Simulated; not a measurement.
# Ca4Au4Bi2, r2SCANh: a self-consistent calculation at fixed positions

Program: an electronic-structure code (development build), plane waves with its own PAW datasets. The cell is a known structure type with other elements put in, at an estimated volume. It was generated, and needn't be a real material.

## Input

Lengths are in Å, energies in eV and positions fractional. Keys for the starting density, mixing and convergence are left out.

```yaml
crystal:
  lattice:
    - [8.039251, 0.0, 0.0]
    - [0.0, 8.039251, 0.0]
    - [0.0, 0.0, 3.825995]
  atoms:
    - { symbol: Ca, position: [0.1733, 0.6733, 0.5] }
    - { symbol: Ca, position: [0.3267, 0.1733, 0.5] }
    - { symbol: Ca, position: [0.8267, 0.3267, 0.5] }
    - { symbol: Ca, position: [0.6733, 0.8267, 0.5] }
    - { symbol: Au, position: [0.62284, 0.12284, 0.0] }
    - { symbol: Au, position: [0.87716, 0.62284, 0.0] }
    - { symbol: Au, position: [0.37716, 0.87716, 0.0] }
    - { symbol: Au, position: [0.12284, 0.37716, 0.0] }
    - { symbol: Bi, position: [0.0, 0.0, 0.0] }
    - { symbol: Bi, position: [0.5, 0.5, 0.0] }
kpoints:
  mp_grid: { grid: [1, 1, 3], shift: [0, 0, 0] }
magnetization:
  spin_polarized: false
scf:
  occupations: { method: fermi_dirac }
hamiltonian:
  pseudopotentials: { kind: paw }
  xc: r2scanh
basis:
  ecutwfc: 500
```

## Result

The hybrid ran on the mesh above. Its free energy and density were then corrected to a 3×3×5 mesh, by adding the change that an r2SCAN run showed between the two meshes.

- Free energy: -84763.8307 eV per cell, -8476.3831 eV per atom (its zero depends on the PAW datasets)
- Valence electrons: 146
- k-points at the start of the run: 2
- Spin: not polarised

Electrons near each atom are the smooth valence density's integral over a sphere (radii in Å: Ca 1.40, Au 1.40, Bi 1.40). The spheres may overlap, only waves up to 11 Å⁻¹ are summed, and the values aren't ionic charges.

| Atom | Electrons |
|---|---|
| Ca 1 | 8.43 |
| Ca 2 | 8.43 |
| Ca 3 | 8.43 |
| Ca 4 | 8.43 |
| Au 5 | 17.93 |
| Au 6 | 17.93 |
| Au 7 | 17.93 |
| Au 8 | 17.93 |
| Bi 9 | 12.82 |
| Bi 10 | 12.82 |

Long-wave Fourier components of the smooth valence density, as its integral over the cell times exp(-iG·r), in electrons:

| h k l | d, Å | Re | Im |
|---|---|---|---|
| 1 1 0 | 5.685 | -16.4 | 0.00 |
| 1 -1 0 | 5.685 | -16.4 | 0.00 |
| 0 2 0 | 4.020 | 6.32 | 0.00 |
| 2 0 0 | 4.020 | 6.32 | 0.00 |
| 0 0 1 | 3.826 | 49.6 | 0.00 |
| 1 2 0 | 3.595 | 19.0 | 0.00 |
| 1 -2 0 | 3.595 | -19.0 | 0.00 |
| 2 1 0 | 3.595 | -19.0 | 0.00 |
| 2 -1 0 | 3.595 | 19.0 | 0.00 |
| 1 1 1 | 3.174 | -3.54 | 0.00 |
| 1 1 -1 | 3.174 | -3.54 | 0.00 |
| 1 -1 1 | 3.174 | -3.54 | 0.00 |
| 1 -1 -1 | 3.174 | -3.54 | 0.00 |
| 2 2 0 | 2.842 | 21.9 | 0.00 |

This state isn't known to be the ground state.
